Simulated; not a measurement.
# BrBi2O4Sm, PBE: a self-consistent calculation at fixed positions

Program: an electronic-structure code (development build), plane waves with its own PAW datasets. The cell is a known structure type with other elements put in, then strained and with its atoms displaced. It was generated, and needn't be a real material.

## Input

Lengths are in Å, energies in eV and positions fractional. Keys for the starting density, mixing and convergence are left out.

```yaml
crystal:
  lattice:
    - [3.876883, -0.090684, 0.057425]
    - [-0.090684, 3.899371, -0.012049]
    - [0.136218, -0.028581, 9.28846]
  atoms:
    - { symbol: Br, position: [0.057469, 0.022184, 0.494245] }
    - { symbol: Bi, position: [0.501146, 0.478926, 0.730034] }
    - { symbol: Bi, position: [0.533648, 0.485643, 0.271771] }
    - { symbol: O, position: [0.488874, 0.007283, 0.844513] }
    - { symbol: O, position: [0.029761, 0.513693, 0.847492] }
    - { symbol: O, position: [0.512505, 0.98642, 0.151115] }
    - { symbol: O, position: [0.994316, 0.525409, 0.142932] }
    - { symbol: Sm, position: [0.01626, 0.988345, 0.985452] }
kpoints:
  mp_grid: { grid: [5, 5, 2], shift: [0.5, 0.0, 0.0] }
magnetization:
  spin_polarized: false
scf:
  occupations: { method: fermi_dirac }
  lower_state_search: "off"
hamiltonian:
  pseudopotentials: { kind: paw }
  xc: pbe
basis:
  ecutwfc: 420
```

## Result

- Free energy: -38090.5775 eV per cell, -4761.3222 eV per atom (its zero depends on the PAW datasets)
- Energy extrapolated to zero smearing: -38090.2272 eV per cell
- Valence electrons: 77
- k-points at the start of the run: 26
- Spin: not polarised

Electrons near each atom are the smooth valence density's integral over a sphere (radii in Å: Br 1.40, Bi 1.40, O 0.95, Sm 1.40). The spheres may overlap, only waves up to 11 Å⁻¹ are summed, and the values aren't ionic charges.

| Atom | Electrons |
|---|---|
| Br 1 | 6.07 |
| Bi 2 | 12.80 |
| Bi 3 | 12.74 |
| O 4 | 5.74 |
| O 5 | 5.74 |
| O 6 | 5.66 |
| O 7 | 5.67 |
| Sm 8 | 13.82 |

Long-wave Fourier components of the smooth valence density, as its integral over the cell times exp(-iG·r), in electrons:

| h k l | d, Å | Re | Im |
|---|---|---|---|
| 0 0 1 | 9.285 | 18.4 | 1.38 |
| 0 0 2 | 4.643 | -11.4 | 2.40 |
| 0 1 0 | 3.896 | -4.51 | -0.50 |
| 1 0 0 | 3.873 | -4.79 | -1.17 |
| 1 0 1 | 3.612 | 12.6 | 0.28 |
| 0 1 -1 | 3.599 | 7.49 | 1.70 |
| 0 1 1 | 3.586 | 9.66 | 3.07 |
| 1 0 -1 | 3.538 | 5.85 | -0.97 |
| 0 0 3 | 3.095 | -5.73 | 0.83 |
| 1 0 2 | 3.018 | 28.4 | -1.79 |
| 0 1 -2 | 2.992 | 24.9 | -0.11 |
| 0 1 2 | 2.977 | 26.3 | 3.14 |
| 1 0 -2 | 2.932 | 24.7 | -4.61 |
| 1 -1 0 | 2.813 | 7.50 | -5.37 |

This state isn't known to be the ground state.
